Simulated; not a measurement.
# Ni6Ce4, RPBE: a self-consistent calculation at fixed positions

Program: an electronic-structure code (development build), plane waves with its own PAW datasets. The cell is a known structure type with other elements put in, then strained and with its atoms displaced. It was generated, and needn't be a real material.

## Input

Lengths are in Å, energies in eV and positions fractional. Keys for the starting density, mixing and convergence are left out.

```yaml
crystal:
  lattice:
    - [5.068939, 0.002982, -0.006239]
    - [2.531632, -4.81802, -0.003846]
    - [0.009647, -0.00118, -7.847]
  atoms:
    - { symbol: Ni, position: [0.659974, 0.166597, 0.760288], spin: 2.0 }
    - { symbol: Ni, position: [0.860519, 0.835083, 0.264805], spin: 2.0 }
    - { symbol: Ni, position: [0.318143, 0.849402, 0.245755], spin: 2.0 }
    - { symbol: Ni, position: [0.188593, 0.169822, 0.755521], spin: 2.0 }
    - { symbol: Ni, position: [0.995274, 0.999645, 0.009582], spin: 2.0 }
    - { symbol: Ni, position: [0.504657, 0.999434, 0.51235], spin: 2.0 }
    - { symbol: Ce, position: [0.650516, 0.710741, 0.919504], spin: 1.0 }
    - { symbol: Ce, position: [0.837819, 0.320471, 0.413473], spin: 1.0 }
    - { symbol: Ce, position: [0.374244, 0.297356, 0.108754], spin: 1.0 }
    - { symbol: Ce, position: [0.158603, 0.701687, 0.598529], spin: 1.0 }
kpoints:
  mp_grid: { grid: [4, 4, 3], shift: [0.5, 0.0, 0.5] }
magnetization:
  spin_polarized: true
scf:
  occupations: { method: fermi_dirac }
hamiltonian:
  pseudopotentials: { kind: paw }
  xc: rpbe
basis:
  ecutwfc: 420
```

## Result

- Free energy: -61412.9655 eV per cell, -6141.2965 eV per atom (its zero depends on the PAW datasets)
- Energy extrapolated to zero smearing: -61412.5414 eV per cell
- Valence electrons: 156
- k-points at the start of the run: 24
- Spin: collinear
- Total spin moment of the cell: about -3.0 μB

Electrons near each atom are the smooth valence density's integral over a sphere (radii in Å: Ni 1.38, Ce 1.40). The spheres may overlap, only waves up to 11 Å⁻¹ are summed, and the values aren't ionic charges. The spin moments are the program's own, from other spheres that don't overlap.

| Atom | Electrons | Spin moment, μB |
|---|---|---|
| Ni 1 | 17.75 | 0.04 |
| Ni 2 | 17.76 | 0.04 |
| Ni 3 | 17.77 | 0.04 |
| Ni 4 | 17.72 | 0.04 |
| Ni 5 | 17.69 | 0.05 |
| Ni 6 | 17.66 | 0.05 |
| Ce 7 | 9.42 | -0.59 |
| Ce 8 | 9.43 | -0.66 |
| Ce 9 | 9.44 | -0.60 |
| Ce 10 | 9.43 | -0.62 |

Long-wave Fourier components of the smooth valence density, as its integral over the cell times exp(-iG·r), in electrons:

| h k l | d, Å | Re | Im |
|---|---|---|---|
| 0 0 1 | 7.847 | 0.39 | -0.53 |
| 0 1 0 | 4.819 | 55.4 | -0.51 |
| 1 0 0 | 4.489 | -0.68 | -1.74 |
| 1 1 0 | 4.484 | 0.38 | 4.16 |
| 0 1 1 | 4.107 | 39.4 | -2.17 |
| 0 1 -1 | 4.106 | -36.4 | -0.93 |
| 0 0 2 | 3.924 | -20.1 | -0.42 |
| 1 0 1 | 3.900 | 15.6 | -6.85 |
| 1 1 1 | 3.897 | 18.1 | -6.99 |
| 1 0 -1 | 3.893 | 16.3 | 6.15 |
| 1 1 -1 | 3.889 | 18.7 | 6.14 |
| 0 1 2 | 3.043 | -2.85 | 0.48 |
| 0 1 -2 | 3.042 | -3.90 | 3.79 |
| 1 0 2 | 2.957 | -16.9 | 8.29 |

This state isn't known to be the ground state. An open f shell has many self-consistent states, and a run often ends in a higher one.
